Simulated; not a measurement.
# Se2OK4, r2SCAN: a self-consistent calculation at fixed positions

Program: an electronic-structure code (development build), plane waves with its own PAW datasets. The cell is a known structure type with other elements put in, then strained and with its atoms displaced. It was generated, and needn't be a real material.

## Input

Lengths are in Å, energies in eV and positions fractional. Keys for the starting density, mixing and convergence are left out.

```yaml
crystal:
  lattice:
    - [-0.058079, 5.171538, -0.02821]
    - [5.163634, -0.058079, 0.066427]
    - [2.447536, 2.601423, -8.132987]
  atoms:
    - { symbol: Se, position: [0.363832, 0.334759, 0.294894] }
    - { symbol: Se, position: [0.625928, 0.651709, 0.714494] }
    - { symbol: O, position: [0.998205, 0.971842, 0.009644] }
    - { symbol: K, position: [0.171115, 0.123933, 0.689563] }
    - { symbol: K, position: [0.839411, 0.840799, 0.298819] }
    - { symbol: K, position: [0.519102, 0.018783, 0.983258] }
    - { symbol: K, position: [0.999412, 0.523076, 0.995171] }
kpoints:
  mp_grid: { grid: [4, 4, 3], shift: [0.5, 0.0, 0.0] }
magnetization:
  spin_polarized: false
scf:
  occupations: { method: fermi_dirac, width: 0.0275 }
  lower_state_search: "off"
hamiltonian:
  pseudopotentials: { kind: paw }
  xc: r2scan
basis:
  ecutwfc: 500
```

## Result

- Free energy: -17698.2795 eV per cell, -2528.3256 eV per atom (its zero depends on the PAW datasets)
- Energy extrapolated to zero smearing: -17698.2568 eV per cell
- Valence electrons: 74
- k-points at the start of the run: 24
- Spin: not polarised

Electrons near each atom are the smooth valence density's integral over a sphere (radii in Å: Se 1.40, O 0.95, K 1.40). The spheres may overlap, only waves up to 11 Å⁻¹ are summed, and the values aren't ionic charges.

| Atom | Electrons |
|---|---|
| Se 1 | 14.81 |
| Se 2 | 14.85 |
| O 3 | 5.55 |
| K 4 | 7.84 |
| K 5 | 7.88 |
| K 6 | 7.88 |
| K 7 | 7.91 |

Long-wave Fourier components of the smooth valence density, as its integral over the cell times exp(-iG·r), in electrons:

| h k l | d, Å | Re | Im |
|---|---|---|---|
| 0 0 1 | 8.150 | 9.03 | 0.76 |
| 0 1 0 | 4.957 | -0.73 | 1.53 |
| 1 0 1 | 4.943 | -0.35 | 0.01 |
| 1 0 0 | 4.913 | -6.07 | 0.11 |
| 0 1 1 | 4.885 | -5.89 | 2.13 |
| 0 0 2 | 4.075 | -14.4 | 1.69 |
| 0 1 -1 | 3.791 | 17.3 | 1.79 |
| 1 0 2 | 3.765 | 17.6 | -1.82 |
| 1 0 -1 | 3.726 | 15.4 | 3.71 |
| 0 1 2 | 3.695 | 15.5 | -1.17 |
| 1 -1 0 | 3.694 | 29.1 | -3.64 |
| 1 1 1 | 3.613 | 29.4 | 4.49 |
| 1 -1 1 | 3.398 | -18.0 | -2.08 |
| 1 -1 -1 | 3.332 | -13.1 | 0.33 |

This state isn't known to be the ground state.
